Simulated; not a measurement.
# Ni4Dy2, PBE: a self-consistent calculation at fixed positions

Program: an electronic-structure code (development build), plane waves with its own PAW datasets. The cell matches entry 1524887 of the Crystallography Open Database, at 1.012 times its volume per atom.

## Input

Lengths are in Å, energies in eV and positions fractional. Keys for the starting density, mixing and convergence are left out.

```yaml
crystal:
  lattice:
    - [0.0, 3.59363841, 3.59363841]
    - [3.59363841, 0.0, 3.59363841]
    - [3.59363841, 3.59363841, 0.0]
  atoms:
    - { symbol: Ni, position: [0.625, 0.625, 0.625] }
    - { symbol: Ni, position: [0.125, 0.625, 0.625] }
    - { symbol: Ni, position: [0.625, 0.625, 0.125] }
    - { symbol: Ni, position: [0.625, 0.125, 0.625] }
    - { symbol: Dy, position: [0.0, 0.0, 0.0] }
    - { symbol: Dy, position: [0.25, 0.25, 0.25] }
kpoints:
  mp_grid: { grid: [4, 4, 4], shift: [0.0, 0.0, 0.0] }
magnetization:
  spin_polarized: true
scf:
  occupations: { method: fermi_dirac }
hamiltonian:
  pseudopotentials: { kind: paw }
  xc: pbe
basis:
  ecutwfc: 420
```

## Result

- Free energy: -44572.1777 eV per cell, -7428.6963 eV per atom (its zero depends on the PAW datasets)
- Energy extrapolated to zero smearing: -44571.9711 eV per cell
- Valence electrons: 112
- k-points at the start of the run: 36 (the crystal's symmetry wasn't imposed)
- Spin: collinear
- Total spin moment of the cell: about 9.6 μB

Electrons near each atom are the smooth valence density's integral over a sphere (radii in Å: Ni 1.38, Dy 1.40). The spheres may overlap, only waves up to 11 Å⁻¹ are summed, and the values aren't ionic charges. The spin moments are the program's own, from other spheres that don't overlap.

| Atom | Electrons | Spin moment, μB |
|---|---|---|
| Ni 1 | 17.74 | 0.04 |
| Ni 2 | 17.74 | 0.04 |
| Ni 3 | 17.74 | 0.05 |
| Ni 4 | 17.74 | 0.05 |
| Dy 5 | 17.96 | 4.69 |
| Dy 6 | 17.96 | 4.69 |

Long-wave Fourier components of the smooth valence density, as its integral over the cell times exp(-iG·r), in electrons:

| h k l | d, Å | Re | Im |
|---|---|---|---|
| 0 1 0 | 4.150 | -6.60 | 6.60 |
| 1 0 0 | 4.150 | -6.60 | 6.60 |
| 1 1 1 | 4.150 | -6.60 | -6.60 |
| 0 0 1 | 4.150 | -6.60 | 6.60 |
| 1 -1 0 | 2.541 | 22.0 | 0.00 |
| 0 1 -1 | 2.541 | 22.0 | 0.00 |
| 1 0 -1 | 2.541 | 22.0 | 0.00 |
| 1 2 1 | 2.541 | 22.0 | 0.00 |
| 2 1 1 | 2.541 | 22.0 | 0.00 |
| 1 1 2 | 2.541 | 22.0 | 0.00 |
| 0 2 1 | 2.167 | 25.2 | 25.2 |
| 1 2 0 | 2.167 | 25.2 | 25.2 |
| 2 0 1 | 2.167 | 25.2 | 25.2 |
| 2 1 0 | 2.167 | 25.2 | 25.2 |

This state isn't known to be the ground state. An open f shell has many self-consistent states, and a run often ends in a higher one.
